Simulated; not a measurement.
# NbPd3, PBE: a self-consistent calculation at fixed positions

Program: an electronic-structure code (development build), plane waves with its own PAW datasets. The cell is a slab in vacuum. It was generated, and needn't be a real material.

## Input

Lengths are in Å, energies in eV and positions fractional. Keys for the starting density, mixing and convergence are left out.

```yaml
crystal:
  lattice:
    - [4.859286, 0.0, 0.0]
    - [1.711276, -3.6771, 0.0]
    - [0.0, 0.0, 11.973973]
  atoms:
    - { symbol: Nb, position: [0.887093, 0.026876, 0.112756] }
    - { symbol: Pd, position: [0.276476, 0.380704, 0.210645] }
    - { symbol: Pd, position: [0.473849, 0.750063, 0.032107] }
    - { symbol: Pd, position: [0.705757, 0.642079, 0.254777] }
kpoints:
  mp_grid: { grid: [4, 5, 1], shift: [0.0, 0.5, 0.0] }
magnetization:
  spin_polarized: false
scf:
  occupations: { method: cold, width: 0.14 }
hamiltonian:
  pseudopotentials: { kind: paw }
  xc: pbe
basis:
  ecutwfc: 420
```

## Result

- Free energy: -25467.2929 eV per cell, -6366.8232 eV per atom (its zero depends on the PAW datasets)
- Energy extrapolated to zero smearing: -25467.2927 eV per cell
- Valence electrons: 67
- k-points at the start of the run: 11
- Spin: not polarised

Electrons near each atom are the smooth valence density's integral over a sphere (radii in Å: Nb 1.40, Pd 1.40). The spheres may overlap, only waves up to 11 Å⁻¹ are summed, and the values aren't ionic charges.

| Atom | Electrons |
|---|---|
| Nb 1 | 10.98 |
| Pd 2 | 17.19 |
| Pd 3 | 17.10 |
| Pd 4 | 17.19 |

Long-wave Fourier components of the smooth valence density, as its integral over the cell times exp(-iG·r), in electrons:

| h k l | d, Å | Re | Im |
|---|---|---|---|
| 0 0 1 | 11.974 | 30.2 | -45.9 |
| 0 0 2 | 5.987 | -13.8 | -23.6 |
| 1 0 0 | 4.406 | -13.7 | 3.19 |
| 1 0 1 | 4.135 | -5.86 | 2.82 |
| 1 0 -1 | 4.135 | -12.5 | -6.23 |
| 0 0 3 | 3.991 | -1.54 | 8.81 |
| 1 1 0 | 3.691 | -5.97 | -8.70 |
| 0 1 0 | 3.677 | -10.2 | 13.2 |
| 1 0 2 | 3.548 | -8.20 | -2.27 |
| 1 0 -2 | 3.548 | -3.00 | -2.60 |
| 1 1 1 | 3.527 | 5.48 | 3.10 |
| 1 1 -1 | 3.527 | 5.60 | -16.2 |
| 0 1 1 | 3.515 | 6.99 | 21.6 |
| 0 1 -1 | 3.515 | 0.34 | -3.09 |

This state isn't known to be the ground state.
